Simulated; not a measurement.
# RuTm, a composed functional: a self-consistent calculation at fixed positions

Program: an electronic-structure code (development build), plane waves with its own PAW datasets. The cell is a known structure type with other elements put in, at an estimated volume. It was generated, and needn't be a real material.

## Input

Lengths are in Å, energies in eV and positions fractional. Keys for the starting density, mixing and convergence are left out.

```yaml
crystal:
  lattice:
    - [3.346583, 0.0, 0.0]
    - [0.0, 3.346583, 0.0]
    - [0.0, 0.0, 3.346583]
  atoms:
    - { symbol: Ru, position: [0.5, 0.5, 0.5] }
    - { symbol: Tm, position: [0.0, 0.0, 0.0] }
kpoints:
  mp_grid: { grid: [5, 5, 5], shift: [0.5, 0.5, 0.5] }
magnetization:
  spin_polarized: false
scf:
  occupations: { method: fermi_dirac }
  lower_state_search: "off"
hamiltonian:
  pseudopotentials: { kind: paw }
  xc: { exchange: { b88: 0.34, pbe: 0.66 }, correlation: pbesol }
basis:
  ecutwfc: 420
```

## Result

- Free energy: -18828.9500 eV per cell, -9414.4750 eV per atom (its zero depends on the PAW datasets)
- Energy extrapolated to zero smearing: -18828.7706 eV per cell
- Valence electrons: 39
- k-points at the start of the run: 10
- Spin: not polarised

Electrons near each atom are the smooth valence density's integral over a sphere (radii in Å: Ru 1.40, Tm 1.40). The spheres may overlap, only waves up to 11 Å⁻¹ are summed, and the values aren't ionic charges.

| Atom | Electrons |
|---|---|
| Ru 1 | 15.13 |
| Tm 2 | 21.14 |

Long-wave Fourier components of the smooth valence density, as its integral over the cell times exp(-iG·r), in electrons:

| h k l | d, Å | Re | Im |
|---|---|---|---|
| 0 0 1 | 3.347 | 6.10 | 0.00 |
| 0 1 0 | 3.347 | 6.10 | 0.00 |
| 1 0 0 | 3.347 | 6.10 | 0.00 |
| 0 1 1 | 2.366 | 20.8 | 0.00 |
| 0 1 -1 | 2.366 | 20.8 | 0.00 |
| 1 0 1 | 2.366 | 20.8 | 0.00 |
| 1 0 -1 | 2.366 | 20.8 | 0.00 |
| 1 1 0 | 2.366 | 20.8 | 0.00 |
| 1 -1 0 | 2.366 | 20.8 | 0.00 |
| 1 1 1 | 1.932 | 5.76 | 0.00 |
| 1 1 -1 | 1.932 | 5.76 | 0.00 |
| 1 -1 1 | 1.932 | 5.76 | 0.00 |
| 1 -1 -1 | 1.932 | 5.76 | 0.00 |
| 0 0 2 | 1.673 | 13.5 | 0.00 |

This state isn't known to be the ground state.
